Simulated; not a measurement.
# Ba2BiYO6, r2SCAN: a self-consistent calculation at fixed positions

Program: an electronic-structure code (development build), plane waves with its own PAW datasets. The cell is strained, with displaced atoms. It was generated, and needn't be a real material.

## Input

Lengths are in Å, energies in eV and positions fractional. Keys for the starting density, mixing and convergence are left out.

```yaml
crystal:
  lattice:
    - [0.025179, 4.278664, 4.426241]
    - [4.259803, 0.164983, 4.286438]
    - [4.362156, 4.241214, 0.06263]
  atoms:
    - { symbol: Ba, position: [0.281146, 0.22033, 0.271764] }
    - { symbol: Ba, position: [0.710984, 0.773794, 0.748855] }
    - { symbol: Bi, position: [0.015801, 0.993059, 0.992621] }
    - { symbol: "Y", position: [0.513434, 0.485221, 0.501688] }
    - { symbol: O, position: [0.75723, 0.259302, 0.229689] }
    - { symbol: O, position: [0.231133, 0.742154, 0.215439] }
    - { symbol: O, position: [0.24681, 0.761769, 0.757856] }
    - { symbol: O, position: [0.751767, 0.276191, 0.735876] }
    - { symbol: O, position: [0.26119, 0.233098, 0.734151] }
    - { symbol: O, position: [0.738906, 0.76324, 0.26285] }
kpoints:
  mp_grid: { grid: [4, 4, 4], shift: [0.0, 0.0, 0.0] }
magnetization:
  spin_polarized: false
scf:
  occupations: { method: gaussian, width: 0.0481 }
  lower_state_search: "off"
hamiltonian:
  pseudopotentials: { kind: paw }
  xc: r2scan
basis:
  ecutwfc: 500
```

## Result

- Free energy: -31620.7066 eV per cell, -3162.0707 eV per atom (its zero depends on the PAW datasets)
- Energy extrapolated to zero smearing: -31620.7066 eV per cell
- Valence electrons: 82
- k-points at the start of the run: 36
- Spin: not polarised

Electrons near each atom are the smooth valence density's integral over a sphere (radii in Å: Ba 1.40, Bi 1.40, Y 1.40, O 0.95). The spheres may overlap, only waves up to 11 Å⁻¹ are summed, and the values aren't ionic charges.

| Atom | Electrons |
|---|---|
| Ba 1 | 7.36 |
| Ba 2 | 7.36 |
| Bi 3 | 13.48 |
| Y 4 | 9.35 |
| O 5 | 5.71 |
| O 6 | 5.85 |
| O 7 | 5.76 |
| O 8 | 5.75 |
| O 9 | 5.74 |
| O 10 | 5.70 |

Long-wave Fourier components of the smooth valence density, as the integral over the cell of the density times exp(-iG·r), in electrons:

| h k l | d, Å | Re | Im |
|---|---|---|---|
| 1 1 1 | 5.024 | 9.51 | 0.30 |
| 1 0 0 | 4.981 | 0.76 | -0.43 |
| 0 0 1 | 4.923 | 3.03 | 0.78 |
| 0 1 0 | 4.768 | 5.26 | -0.14 |
| 1 1 0 | 4.321 | 16.9 | -2.02 |
| 0 1 1 | 4.296 | 16.8 | 3.57 |
| 1 0 1 | 4.173 | 17.8 | -2.58 |
| 2 1 1 | 3.076 | 11.3 | -3.79 |
| 1 0 -1 | 3.076 | 11.1 | -1.26 |
| 1 1 2 | 3.040 | 11.6 | -2.73 |
| 1 2 1 | 3.018 | 10.5 | 2.22 |
| 1 -1 0 | 2.948 | 9.67 | -3.54 |
| 0 1 -1 | 2.932 | 10.1 | 1.96 |
| 2 1 0 | 2.638 | 6.35 | -0.56 |

This state isn't known to be the ground state.
